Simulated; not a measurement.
# As2Zn2CuO8, revPBE: a self-consistent calculation at fixed positions

Program: an electronic-structure code (development build), plane waves with its own PAW datasets. The cell is strained, with displaced atoms. It was generated, and needn't be a real material.

## Input

Lengths are in Å, energies in eV and positions fractional. Keys for the starting density, mixing and convergence are left out.

```yaml
crystal:
  lattice:
    - [5.250028, -0.043218, 0.090692]
    - [0.335804, 6.469895, -0.070191]
    - [-1.959952, -1.699215, 4.458897]
  atoms:
    - { symbol: As, position: [0.852887, 0.287155, 0.158513] }
    - { symbol: As, position: [0.112918, 0.717798, 0.845136] }
    - { symbol: Zn, position: [0.256201, 0.186585, 0.752535] }
    - { symbol: Zn, position: [0.774351, 0.791469, 0.254432] }
    - { symbol: Cu, position: [0.500811, 0.517053, 0.51114] }
    - { symbol: O, position: [0.628086, 0.142421, 0.791835] }
    - { symbol: O, position: [0.368871, 0.840702, 0.214383] }
    - { symbol: O, position: [0.180845, 0.331902, 0.154236] }
    - { symbol: O, position: [0.849624, 0.676577, 0.892358] }
    - { symbol: O, position: [0.735944, 0.519694, 0.303365] }
    - { symbol: O, position: [0.280032, 0.482379, 0.710023] }
    - { symbol: O, position: [0.908973, 0.128802, 0.329094] }
    - { symbol: O, position: [0.094791, 0.869562, 0.677914] }
kpoints:
  mp_grid: { grid: [4, 3, 4], shift: [0.5, 0.0, 0.5] }
magnetization:
  spin_polarized: false
scf:
  occupations: { method: cold, width: 0.0105 }
  lower_state_search: "off"
hamiltonian:
  pseudopotentials: { kind: paw }
  xc: revpbe
basis:
  ecutwfc: 420
```

## Result

- Free energy: -27536.5308 eV per cell, -2118.1947 eV per atom (its zero depends on the PAW datasets)
- Energy extrapolated to zero smearing: -27536.5308 eV per cell
- Valence electrons: 121
- k-points at the start of the run: 24
- Spin: not polarised

Electrons near each atom are the smooth valence density's integral over a sphere (radii in Å: As 1.40, Zn 1.40, Cu 1.40, O 0.95). The spheres may overlap, only waves up to 11 Å⁻¹ are summed, and the values aren't ionic charges.

| Atom | Electrons |
|---|---|
| As 1 | 17.34 |
| As 2 | 17.81 |
| Zn 3 | 11.53 |
| Zn 4 | 11.70 |
| Cu 5 | 18.91 |
| O 6 | 5.73 |
| O 7 | 5.67 |
| O 8 | 5.73 |
| O 9 | 6.04 |
| O 10 | 5.96 |
| O 11 | 5.80 |
| O 12 | 6.01 |
| O 13 | 6.08 |

Long-wave Fourier components of the smooth valence density, as its integral over the cell times exp(-iG·r), in electrons:

| h k l | d, Å | Re | Im |
|---|---|---|---|
| 0 1 0 | 6.020 | -18.1 | 3.01 |
| 1 0 0 | 4.870 | 6.51 | 1.05 |
| 0 0 1 | 4.472 | -1.56 | 0.07 |
| 0 1 -1 | 4.459 | 16.2 | -2.22 |
| 1 0 -1 | 4.151 | -10.9 | 2.49 |
| 1 -1 0 | 3.984 | 13.9 | -3.76 |
| 1 1 -1 | 3.920 | 10.4 | 3.51 |
| 1 1 0 | 3.615 | 12.7 | 1.10 |
| 0 1 1 | 3.087 | 6.51 | 0.46 |
| 0 2 -1 | 3.075 | -51.5 | -0.92 |
| 1 -1 -1 | 3.069 | -43.5 | -4.41 |
| 0 2 0 | 3.010 | -16.5 | -4.55 |
| 1 -1 1 | 2.889 | -5.06 | -2.64 |
| 1 0 1 | 2.814 | 47.9 | -1.33 |

This state isn't known to be the ground state.
